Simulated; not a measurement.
# InSiTe3, PBE: a self-consistent calculation at fixed positions

Program: an electronic-structure code (development build), plane waves with its own PAW datasets. The cell is strained, with displaced atoms. It was generated, and needn't be a real material.

## Input

Lengths are in Å, energies in eV and positions fractional. Keys for the starting density, mixing and convergence are left out.

```yaml
crystal:
  lattice:
    - [3.5607, 6.192726, -0.008678]
    - [-3.566026, 6.195801, -0.023236]
    - [0.01468, -0.01858, 7.19214]
  atoms:
    - { symbol: In, position: [0.338066, 0.31646, 0.514587] }
    - { symbol: Si, position: [0.998608, 0.997906, 0.368058] }
    - { symbol: Te, position: [0.962427, 0.687109, 0.205493] }
    - { symbol: Te, position: [0.363858, 0.023137, 0.195549] }
    - { symbol: Te, position: [0.666638, 0.337345, 0.235305] }
kpoints:
  mp_grid: { grid: [3, 3, 3], shift: [0.5, 0.5, 0.5] }
magnetization:
  spin_polarized: false
scf:
  occupations: { method: fermi_dirac }
  lower_state_search: "off"
hamiltonian:
  pseudopotentials: { kind: paw }
  xc: pbe
basis:
  ecutwfc: 420
```

## Result

- Free energy: -27171.2906 eV per cell, -5434.2581 eV per atom (its zero depends on the PAW datasets)
- Energy extrapolated to zero smearing: -27171.1822 eV per cell
- Valence electrons: 65
- k-points at the start of the run: 14
- Spin: not polarised

Electrons near each atom are the smooth valence density's integral over a sphere (radii in Å: In 1.40, Si 1.40, Te 1.40). The spheres may overlap, only waves up to 11 Å⁻¹ are summed, and the values aren't ionic charges.

| Atom | Electrons |
|---|---|
| In 1 | 11.27 |
| Si 2 | 2.93 |
| Te 3 | 13.94 |
| Te 4 | 13.90 |
| Te 5 | 13.99 |

Long-wave Fourier components of the smooth valence density, as the integral over the cell of the density times exp(-iG·r), in electrons:

| h k l | d, Å | Re | Im |
|---|---|---|---|
| 0 0 1 | 7.192 | -3.47 | -42.8 |
| 1 1 0 | 6.194 | -8.20 | 11.0 |
| 0 1 0 | 6.180 | -0.48 | -11.1 |
| 1 0 0 | 6.175 | -5.49 | -4.65 |
| 1 1 -1 | 4.705 | -0.92 | -9.62 |
| 0 1 -1 | 4.701 | 5.20 | 13.3 |
| 1 0 1 | 4.687 | 9.30 | 7.22 |
| 1 0 -1 | 4.683 | -1.74 | 6.96 |
| 1 1 1 | 4.681 | 1.10 | -6.81 |
| 0 1 1 | 4.673 | 4.39 | 8.05 |
| 0 0 2 | 3.596 | -19.7 | -14.3 |
| 1 2 0 | 3.574 | -10.4 | -22.3 |
| 2 1 0 | 3.572 | -3.07 | 27.6 |
| 1 -1 0 | 3.563 | -2.51 | -30.2 |

This state isn't known to be the ground state.
